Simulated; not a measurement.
# I2Bi4O7, r2SCAN: a self-consistent calculation at fixed positions

Program: an electronic-structure code (development build), plane waves with its own PAW datasets. The cell is a crystal's, with a point defect. It was generated, and needn't be a real material.

## Input

Lengths are in Å, energies in eV and positions fractional. Keys for the starting density, mixing and convergence are left out.

```yaml
crystal:
  lattice:
    - [0.056674, -0.174168, 6.416803]
    - [4.537319, -4.701145, 3.376857]
    - [4.684021, 4.904522, -3.294142]
  atoms:
    - { symbol: I, position: [0.197809, 0.981396, 0.004523] }
    - { symbol: I, position: [0.682962, 0.985678, 0.009259] }
    - { symbol: Bi, position: [0.342836, 0.846562, 0.510234] }
    - { symbol: Bi, position: [0.186787, 0.510525, 0.861192] }
    - { symbol: Bi, position: [0.668697, 0.16036, 0.49564] }
    - { symbol: Bi, position: [0.821174, 0.493568, 0.17163] }
    - { symbol: O, position: [0.876386, 0.867916, 0.28693] }
    - { symbol: O, position: [0.76426, 0.695079, 0.894851] }
    - { symbol: O, position: [0.433865, 0.12267, 0.676845] }
    - { symbol: O, position: [0.536962, 0.296861, 0.112133] }
    - { symbol: O, position: [0.259948, 0.113945, 0.297137] }
    - { symbol: O, position: [0.36634, 0.693865, 0.110272] }
    - { symbol: O, position: [0.987858, 0.28722, 0.884485] }
kpoints:
  mp_grid: { grid: [4, 3, 3], shift: [0.5, 0.5, 0.0] }
magnetization:
  spin_polarized: false
scf:
  occupations: { method: gaussian, width: 0.0791 }
  lower_state_search: "off"
hamiltonian:
  pseudopotentials: { kind: paw }
  xc: r2scan
basis:
  ecutwfc: 500
```

## Result

- Free energy: -68664.1934 eV per cell, -5281.8610 eV per atom (its zero depends on the PAW datasets)
- Energy extrapolated to zero smearing: -68664.1817 eV per cell
- Valence electrons: 136
- k-points at the start of the run: 18
- Spin: not polarised

Electrons near each atom are the smooth valence density's integral over a sphere (radii in Å: I 1.40, Bi 1.40, O 0.95). The spheres may overlap, only waves up to 11 Å⁻¹ are summed, and the values aren't ionic charges.

| Atom | Electrons |
|---|---|
| I 1 | 15.19 |
| I 2 | 15.25 |
| Bi 3 | 12.53 |
| Bi 4 | 12.54 |
| Bi 5 | 12.47 |
| Bi 6 | 12.44 |
| O 7 | 5.59 |
| O 8 | 5.61 |
| O 9 | 5.51 |
| O 10 | 5.60 |
| O 11 | 5.53 |
| O 12 | 5.69 |
| O 13 | 5.52 |

Long-wave Fourier components of the smooth valence density, as its integral over the cell times exp(-iG·r), in electrons:

| h k l | d, Å | Re | Im |
|---|---|---|---|
| 0 0 1 | 6.736 | 30.4 | -8.10 |
| 0 1 0 | 6.444 | 23.5 | -0.80 |
| 1 1 -1 | 5.438 | -0.30 | 6.20 |
| 1 1 0 | 5.310 | -6.80 | -1.39 |
| 1 0 -1 | 5.214 | 1.46 | 0.49 |
| 1 0 0 | 5.168 | -8.22 | -1.06 |
| 0 1 -1 | 4.707 | -9.28 | 8.19 |
| 0 1 1 | 4.607 | -4.28 | 1.81 |
| 1 1 -2 | 3.621 | 22.5 | 9.73 |
| 1 2 -1 | 3.557 | -26.0 | -6.23 |
| 1 0 -2 | 3.531 | -20.2 | -19.1 |
| 1 1 1 | 3.510 | -15.0 | -9.37 |
| 1 2 0 | 3.499 | 14.1 | 4.55 |
| 1 0 1 | 3.488 | 21.7 | 2.32 |

This state isn't known to be the ground state.
